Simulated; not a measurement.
# Fe2TiSn, a composed functional: a self-consistent calculation at fixed positions

Program: an electronic-structure code (development build), plane waves with its own PAW datasets. The cell is a slab in vacuum. It was generated, and needn't be a real material.

## Input

Lengths are in Å, energies in eV and positions fractional. Keys for the starting density, mixing and convergence are left out.

```yaml
crystal:
  lattice:
    - [4.282449, 0.0, 0.0]
    - [2.140889, -3.752528, 0.0]
    - [0.0, 0.0, 13.238036]
  atoms:
    - { symbol: Fe, position: [0.469918, 0.470743, 0.171439], spin: 4.0 }
    - { symbol: Fe, position: [0.802332, 0.760812, 0.026163], spin: 4.0 }
    - { symbol: Ti, position: [0.787132, 0.804259, 0.230346], spin: 1.0 }
    - { symbol: Sn, position: [0.107963, 0.135201, 0.094046] }
kpoints:
  mp_grid: { grid: [5, 5, 1], shift: [0.0, 0.0, 0.0] }
magnetization:
  spin_polarized: true
scf:
  occupations: { method: fermi_dirac }
hamiltonian:
  pseudopotentials: { kind: paw }
  xc:
    exchange: { pbe: { weight: 1.0, kappa: 0.713, mu: 0.2339 } }
    correlation: lyp
basis:
  ecutwfc: 420
```

## Result

- Free energy: -17500.1535 eV per cell, -4375.0384 eV per atom (its zero depends on the PAW datasets)
- Energy extrapolated to zero smearing: -17500.0635 eV per cell
- Valence electrons: 58
- k-points at the start of the run: 13
- Spin: collinear
- Total spin moment of the cell: about 3.1 μB

Electrons near each atom are the smooth valence density's integral over a sphere (radii in Å: Fe 1.40, Ti 1.40, Sn 1.40). The spheres may overlap, only waves up to 11 Å⁻¹ are summed, and the values aren't ionic charges. The spin moments are the program's own, from other spheres that don't overlap.

| Atom | Electrons | Spin moment, μB |
|---|---|---|
| Fe 1 | 15.62 | 1.85 |
| Fe 2 | 15.31 | 2.56 |
| Ti 3 | 10.75 | -0.92 |
| Sn 4 | 12.50 | -0.04 |

Long-wave Fourier components of the smooth valence density, as its integral over the cell times exp(-iG·r), in electrons:

| h k l | d, Å | Re | Im |
|---|---|---|---|
| 0 0 1 | 13.238 | 35.6 | -35.5 |
| 0 0 2 | 6.619 | 0.16 | -31.2 |
| 0 0 3 | 4.413 | -7.25 | -6.99 |
| 0 1 0 | 3.752 | -2.61 | 10.9 |
| 1 0 0 | 3.720 | 0.91 | 11.6 |
| 1 1 0 | 3.719 | -6.30 | 4.44 |
| 0 1 1 | 3.610 | 4.30 | 11.0 |
| 0 1 -1 | 3.610 | -3.30 | 1.73 |
| 1 0 1 | 3.581 | 8.97 | 11.0 |
| 1 0 -1 | 3.581 | -0.07 | 2.39 |
| 1 1 1 | 3.581 | -2.35 | -2.12 |
| 1 1 -1 | 3.581 | -10.4 | 1.53 |
| 0 0 4 | 3.309 | 5.48 | 1.28 |
| 0 1 2 | 3.264 | 4.95 | 6.42 |

This state isn't known to be the ground state.
